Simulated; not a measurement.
# Sr2Cl2F2, PBE: a self-consistent calculation at fixed positions

Program: an electronic-structure code (development build), plane waves with its own PAW datasets. The cell is a known structure type with other elements put in, at an estimated volume. It was generated, and needn't be a real material.

## Input

Lengths are in Å, energies in eV and positions fractional. Keys for the starting density, mixing and convergence are left out.

```yaml
crystal:
  lattice:
    - [3.959374, 0.0, 0.0]
    - [0.0, 3.959374, 0.0]
    - [0.0, 0.0, 6.932463]
  atoms:
    - { symbol: Sr, position: [0.25, 0.25, 0.1962] }
    - { symbol: Sr, position: [0.75, 0.75, 0.8038] }
    - { symbol: Cl, position: [0.25, 0.25, 0.6432] }
    - { symbol: Cl, position: [0.75, 0.75, 0.3568] }
    - { symbol: F, position: [0.75, 0.25, 0.0] }
    - { symbol: F, position: [0.25, 0.75, 0.0] }
kpoints:
  mp_grid: { grid: [5, 5, 3], shift: [0.0, 0.0, 0.0] }
magnetization:
  spin_polarized: false
scf:
  occupations: { method: fermi_dirac }
  lower_state_search: "off"
hamiltonian:
  pseudopotentials: { kind: paw }
  xc: pbe
basis:
  ecutwfc: 420
```

## Result

- Free energy: -10877.7501 eV per cell, -1812.9583 eV per atom (its zero depends on the PAW datasets)
- Energy extrapolated to zero smearing: -10877.7501 eV per cell
- Valence electrons: 48
- k-points at the start of the run: 12
- Spin: not polarised

Electrons near each atom are the smooth valence density's integral over a sphere (radii in Å: Sr 1.40, Cl 1.28, F 0.96). The spheres may overlap, only waves up to 11 Å⁻¹ are summed, and the values aren't ionic charges.

| Atom | Electrons |
|---|---|
| Sr 1 | 8.11 |
| Sr 2 | 8.11 |
| Cl 3 | 6.29 |
| Cl 4 | 6.29 |
| F 5 | 6.76 |
| F 6 | 6.76 |

Long-wave Fourier components of the smooth valence density, as its integral over the cell times exp(-iG·r), in electrons:

| h k l | d, Å | Re | Im |
|---|---|---|---|
| 0 0 1 | 6.933 | 11.2 | 0.00 |
| 0 0 2 | 3.466 | 1.39 | 0.00 |
| 0 1 1 | 3.438 | -3.55 | 0.00 |
| 0 1 -1 | 3.438 | 3.55 | 0.00 |
| 1 0 1 | 3.438 | -3.55 | 0.00 |
| 1 0 -1 | 3.438 | 3.55 | 0.00 |
| 1 1 0 | 2.800 | -4.32 | 0.00 |
| 1 -1 0 | 2.800 | 4.32 | 0.00 |
| 0 1 2 | 2.608 | -10.3 | 0.00 |
| 0 1 -2 | 2.608 | 10.3 | 0.00 |
| 1 0 2 | 2.608 | -10.3 | 0.00 |
| 1 0 -2 | 2.608 | 10.3 | 0.00 |
| 1 1 1 | 2.596 | 11.1 | 0.00 |
| 1 1 -1 | 2.596 | 11.1 | 0.00 |

This state isn't known to be the ground state.
